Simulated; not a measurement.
# Br4Bi2Ag2, a composed functional: a self-consistent calculation at fixed positions

Program: an electronic-structure code (development build), plane waves with its own PAW datasets. The cell is a known structure type with other elements put in, at an estimated volume, with no exact symmetry. It was generated, and needn't be a real material.

## Input

Lengths are in Å, energies in eV and positions fractional. Keys for the starting density, mixing and convergence are left out.

```yaml
crystal:
  lattice:
    - [-3.89320611, 3.89384541, 3.57575788]
    - [3.89300158, -3.8940045, 3.57570748]
    - [3.89288399, 3.89368238, -3.57593079]
  atoms:
    - { symbol: Br, position: [0.680552, 0.181126, 0.856894] }
    - { symbol: Br, position: [0.18152, 0.314797, 0.508866] }
    - { symbol: Br, position: [0.316782, 0.819043, 0.138385] }
    - { symbol: Br, position: [0.804291, 0.680547, 0.503307] }
    - { symbol: Bi, position: [0.253109, 0.252457, 0.005662] }
    - { symbol: Bi, position: [0.762499, 0.756353, 0.98955] }
    - { symbol: Ag, position: [0.249456, 0.745663, 0.502102] }
    - { symbol: Ag, position: [0.753745, 0.252788, 0.505785] }
kpoints:
  mp_grid: { grid: [4, 4, 3], shift: [0.0, 0.0, 0.0] }
magnetization:
  spin_polarized: false
scf:
  occupations: { method: tetrahedron }
  lower_state_search: "off"
hamiltonian:
  pseudopotentials: { kind: paw }
  xc:
    exchange: { pbe: { weight: 1.0, kappa: 0.655, mu: 0.2324 } }
    correlation: pbesol
basis:
  ecutwfc: 420
```

## Result

- Free energy: -51242.4860 eV per cell, -6405.3108 eV per atom (its zero depends on the PAW datasets)
- Valence electrons: 96
- k-points at the start of the run: 26
- Spin: not polarised

Electrons near each atom are the smooth valence density's integral over a sphere (radii in Å: Br 1.40, Bi 1.40, Ag 1.40). The spheres may overlap, only waves up to 11 Å⁻¹ are summed, and the values aren't ionic charges.

| Atom | Electrons |
|---|---|
| Br 1 | 6.06 |
| Br 2 | 6.06 |
| Br 3 | 6.04 |
| Br 4 | 6.04 |
| Bi 5 | 12.61 |
| Bi 6 | 12.61 |
| Ag 7 | 17.95 |
| Ag 8 | 17.99 |

Long-wave Fourier components of the smooth valence density, as its integral over the cell times exp(-iG·r), in electrons:

| h k l | d, Å | Re | Im |
|---|---|---|---|
| 1 -1 0 | 5.506 | -12.6 | 0.12 |
| 0 0 1 | 5.506 | -13.2 | 1.69 |
| 0 1 -1 | 5.268 | 1.38 | 0.24 |
| 1 0 0 | 5.267 | 0.73 | 0.10 |
| 1 0 -1 | 5.267 | 2.34 | -0.49 |
| 0 1 0 | 5.267 | -0.32 | -0.08 |
| 1 -1 1 | 3.894 | 38.1 | -1.37 |
| 1 -1 -1 | 3.893 | 38.4 | -0.77 |
| 1 1 -1 | 3.576 | -31.3 | 1.80 |
| 1 -2 1 | 3.131 | 8.62 | -0.01 |
| 2 -1 0 | 3.131 | 8.83 | 0.41 |
| 0 1 -2 | 3.131 | -6.35 | -0.14 |
| 1 0 1 | 3.131 | -9.10 | -0.12 |
| 2 -1 -1 | 3.131 | -7.00 | -0.78 |

This state isn't known to be the ground state.
